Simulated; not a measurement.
# Ti2Te2Ni2, PBE with spin-orbit coupling: a self-consistent calculation at fixed positions

Program: an electronic-structure code (development build), plane waves with its own PAW datasets. The cell is a known structure type with other elements put in, at an estimated volume. It was generated, and needn't be a real material.

## Input

Lengths are in Å, energies in eV and positions fractional. Keys for the starting density, mixing and convergence are left out.

```yaml
crystal:
  lattice:
    - [5.18571, 0.0, 0.0]
    - [0.0, 4.996606, 0.0]
    - [0.0, 0.0, 8.746237]
  atoms:
    - { symbol: Ti, position: [0.0, 0.0, 0.5498], spin: 1, spin_axis: [0.0, 0.0, 1.0] }
    - { symbol: Ti, position: [0.5, 0.5, 0.4502], spin: 1, spin_axis: [0.0, 0.0, 1.0] }
    - { symbol: Te, position: [0.0, 0.0, 0.0127] }
    - { symbol: Te, position: [0.5, 0.5, 0.9873] }
    - { symbol: Ni, position: [0.0, 0.5, 0.2725], spin: 2, spin_axis: [0.0, 0.0, 1.0] }
    - { symbol: Ni, position: [0.5, 0.0, 0.7275], spin: 2, spin_axis: [0.0, 0.0, 1.0] }
kpoints:
  mp_grid: { grid: [4, 4, 2], shift: [0.0, 0.5, 0.5] }
magnetization:
  noncollinear: true
  spin_orbit: true
scf:
  occupations: { method: fermi_dirac, width: 0.0161 }
hamiltonian:
  pseudopotentials: { kind: paw_fr }
  xc: pbe
basis:
  ecutwfc: 420
```

## Result

- Free energy: -30636.3544 eV per cell, -5106.0591 eV per atom (its zero depends on the PAW datasets)
- Energy extrapolated to zero smearing: -30636.3503 eV per cell
- Valence electrons: 92
- k-points at the start of the run: 6
- Spin: spinor wavefunctions
- Total spin moment of the cell: about (0.0, 0.0, 2.2) μB

Electrons near each atom are the smooth valence density's integral over a sphere (radii in Å: Ti 1.40, Te 1.40, Ni 1.38). The spheres may overlap, only waves up to 11 Å⁻¹ are summed, and the values aren't ionic charges. The spin moments are the program's own, under a smooth weight round each atom that overlaps its neighbours', so an atom can show some of a neighbour's spin and they needn't add up to the total.

| Atom | Electrons | Spin moment (x, y, z), μB |
|---|---|---|
| Ti 1 | 10.28 | 0.00, 0.00, 1.36 |
| Ti 2 | 10.28 | 0.00, 0.00, 1.36 |
| Te 3 | 13.81 | 0.00, 0.00, -0.08 |
| Te 4 | 13.81 | 0.00, 0.00, -0.08 |
| Ni 5 | 16.94 | 0.00, 0.00, -0.72 |
| Ni 6 | 16.94 | 0.00, 0.00, -0.72 |

Long-wave Fourier components of the smooth valence density, as its integral over the cell times exp(-iG·r), in electrons:

| h k l | d, Å | Re | Im |
|---|---|---|---|
| 0 0 1 | 8.746 | 3.64 | 0.00 |
| 1 0 1 | 4.461 | 0.00 | -27.4 |
| 1 0 -1 | 4.461 | 0.00 | 27.4 |
| 0 0 2 | 4.373 | 8.70 | 0.00 |
| 0 1 1 | 4.338 | 0.00 | 34.4 |
| 0 1 -1 | 4.338 | 0.00 | -34.4 |
| 1 1 0 | 3.598 | 8.41 | 0.00 |
| 1 -1 0 | 3.598 | 8.41 | 0.00 |
| 1 0 2 | 3.343 | 0.00 | -4.05 |
| 1 0 -2 | 3.343 | 0.00 | 4.05 |
| 1 1 1 | 3.328 | 9.66 | 0.00 |
| 1 1 -1 | 3.328 | 9.66 | 0.00 |
| 1 -1 1 | 3.328 | 9.66 | 0.00 |
| 1 -1 -1 | 3.328 | 9.66 | 0.00 |

This state isn't known to be the ground state.
